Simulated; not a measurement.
# Mo2Ta2N2, PBEsol +U: a self-consistent calculation at fixed positions

Program: an electronic-structure code (development build), plane waves with its own PAW datasets. The cell is strained, with displaced atoms. It was generated, and needn't be a real material.

## Input

Lengths are in Å, energies in eV and positions fractional. Keys for the starting density, mixing and convergence are left out.

```yaml
crystal:
  lattice:
    - [3.05827, -0.066266, -0.001846]
    - [-0.066266, 3.114136, -0.023132]
    - [-0.004673, -0.058563, 7.746207]
  atoms:
    - { symbol: Mo, position: [0.013795, 0.492111, 0.908235] }
    - { symbol: Mo, position: [0.513615, 0.017314, 0.104705] }
    - { symbol: Ta, position: [0.026133, 0.497516, 0.329872] }
    - { symbol: Ta, position: [0.472668, 0.975255, 0.680141] }
    - { symbol: "N", position: [0.017063, 0.501439, 0.608121] }
    - { symbol: "N", position: [0.488131, 0.964194, 0.402542] }
kpoints:
  mp_grid: { grid: [6, 6, 3], shift: [0.5, 0.5, 0.0] }
magnetization:
  spin_polarized: true
scf:
  occupations: { method: gaussian, width: 0.0107 }
hamiltonian:
  pseudopotentials: { kind: paw }
  xc: pbesol
  hubbard:
    projectors: all-electron-ortho-atomic
    sites: [{ species: Mo, l: d, u_eff: 1.1 }]
    double_counting: amf
basis:
  ecutwfc: 420
```

## Result

- Free energy: -30169.1908 eV per cell, -5028.1985 eV per atom (its zero depends on the PAW datasets)
- Energy extrapolated to zero smearing: -30169.1907 eV per cell
- Valence electrons: 64
- k-points at the start of the run: 54
- Spin: collinear, with every site's spin moment under 0.01 μB

Electrons near each atom are the smooth valence density's integral over a sphere (radii in Å: Mo 1.40, Ta 1.40, N 1.02). The spheres may overlap, only waves up to 11 Å⁻¹ are summed, and the values aren't ionic charges.

| Atom | Electrons |
|---|---|
| Mo 1 | 13.03 |
| Mo 2 | 13.05 |
| Ta 3 | 11.59 |
| Ta 4 | 11.58 |
| N 5 | 5.03 |
| N 6 | 5.03 |

Long-wave Fourier components of the smooth valence density, as its integral over the cell times exp(-iG·r), in electrons:

| h k l | d, Å | Re | Im |
|---|---|---|---|
| 0 0 1 | 7.746 | 2.77 | -0.26 |
| 0 0 2 | 3.873 | -1.34 | -0.04 |
| 0 1 0 | 3.112 | -0.21 | 0.50 |
| 1 0 0 | 3.056 | -0.01 | -2.94 |
| 0 1 -1 | 2.902 | 0.82 | -0.71 |
| 0 1 1 | 2.873 | -0.91 | -3.23 |
| 1 0 -1 | 2.845 | -0.75 | -0.05 |
| 1 0 1 | 2.841 | 1.01 | 2.77 |
| 0 0 3 | 2.582 | 8.87 | -0.75 |
| 0 1 -2 | 2.444 | -0.77 | 13.4 |
| 0 1 2 | 2.408 | -1.30 | -14.0 |
| 1 0 -2 | 2.401 | 0.13 | -12.6 |
| 1 0 2 | 2.397 | 1.90 | 14.1 |
| 1 -1 0 | 2.229 | -23.7 | 1.89 |

This state isn't known to be the ground state.
